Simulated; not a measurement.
# Si2Tm2Co2, PBE +U: a self-consistent calculation at fixed positions

Program: an electronic-structure code (development build), plane waves with its own PAW datasets. The cell is a known structure type with other elements put in, at an estimated volume. It was generated, and needn't be a real material.

## Input

Lengths are in Å, energies in eV and positions fractional. Keys for the starting density, mixing and convergence are left out.

```yaml
crystal:
  lattice:
    - [4.07549626, 0.0, 0.0]
    - [-2.03774813, 3.52948472, 0.0]
    - [0.0, 0.0, 7.07050285]
  atoms:
    - { symbol: Si, position: [0.3333, 0.6667, 0.75] }
    - { symbol: Si, position: [0.6666, 0.3333, 0.25] }
    - { symbol: Tm, position: [0.0, 0.0, 0.0], spin: 2.0 }
    - { symbol: Tm, position: [0.0, 0.0, 0.5], spin: -2.0 }
    - { symbol: Co, position: [0.3333, 0.6667, 0.25], spin: 3.0 }
    - { symbol: Co, position: [0.6666, 0.3333, 0.75], spin: -3.0 }
kpoints:
  mp_grid: { grid: [5, 5, 3], shift: [0.0, 0.0, 0.5] }
magnetization:
  spin_polarized: true
scf:
  occupations: { method: gaussian, width: 0.0167 }
hamiltonian:
  pseudopotentials: { kind: paw }
  xc: pbe
  hubbard:
    projectors: all-electron-ortho-atomic
    sites:
      - { species: Co, l: d, u: 4.19, j: 0.99 }
      - { species: Tm, l: f, u: 4.45, j: 0.72 }
basis:
  ecutwfc: 420
```

## Result

- Free energy: -37345.3279 eV per cell, -6224.2213 eV per atom (its zero depends on the PAW datasets)
- Energy extrapolated to zero smearing: -37345.3278 eV per cell
- Valence electrons: 88
- k-points at the start of the run: 38
- Spin: collinear
- Total spin moment of the cell: about -0.1 μB

Electrons near each atom are the smooth valence density's integral over a sphere (radii in Å: Si 1.40, Tm 1.40, Co 1.39). The spheres may overlap, only waves up to 11 Å⁻¹ are summed, and the values aren't ionic charges. The spin moments are the program's own, from other spheres that don't overlap.

| Atom | Electrons | Spin moment, μB |
|---|---|---|
| Si 1 | 3.64 | 0.02 |
| Si 2 | 3.64 | -0.03 |
| Tm 3 | 20.90 | 1.80 |
| Tm 4 | 20.89 | -1.84 |
| Co 5 | 16.79 | 1.67 |
| Co 6 | 16.79 | -1.70 |

Long-wave Fourier components of the smooth valence density, as the integral over the cell of the density times exp(-iG·r), in electrons:

| h k l | d, Å | Re | Im |
|---|---|---|---|
| 0 0 2 | 3.535 | 3.66 | -0.01 |
| 0 1 0 | 3.530 | 18.9 | 0.00 |
| 1 0 0 | 3.530 | 18.9 | -0.02 |
| 1 -1 0 | 3.530 | 18.9 | -0.01 |
| 0 1 1 | 3.158 | 20.2 | 0.01 |
| 0 1 -1 | 3.158 | -20.2 | 0.00 |
| 1 0 1 | 3.158 | -20.1 | -0.01 |
| 1 0 -1 | 3.158 | 20.1 | 0.02 |
| 1 -1 1 | 3.158 | 20.1 | 0.01 |
| 1 -1 -1 | 3.158 | -20.1 | -0.01 |
| 0 1 2 | 2.498 | 39.5 | 0.00 |
| 0 1 -2 | 2.498 | 39.5 | 0.01 |
| 1 0 2 | 2.498 | 39.5 | 0.02 |
| 1 0 -2 | 2.498 | 39.5 | 0.02 |

A later search on this cell and these settings reached a lower state, so the state above isn't the ground state. An open f shell has many self-consistent states, and a run often ends in a higher one.
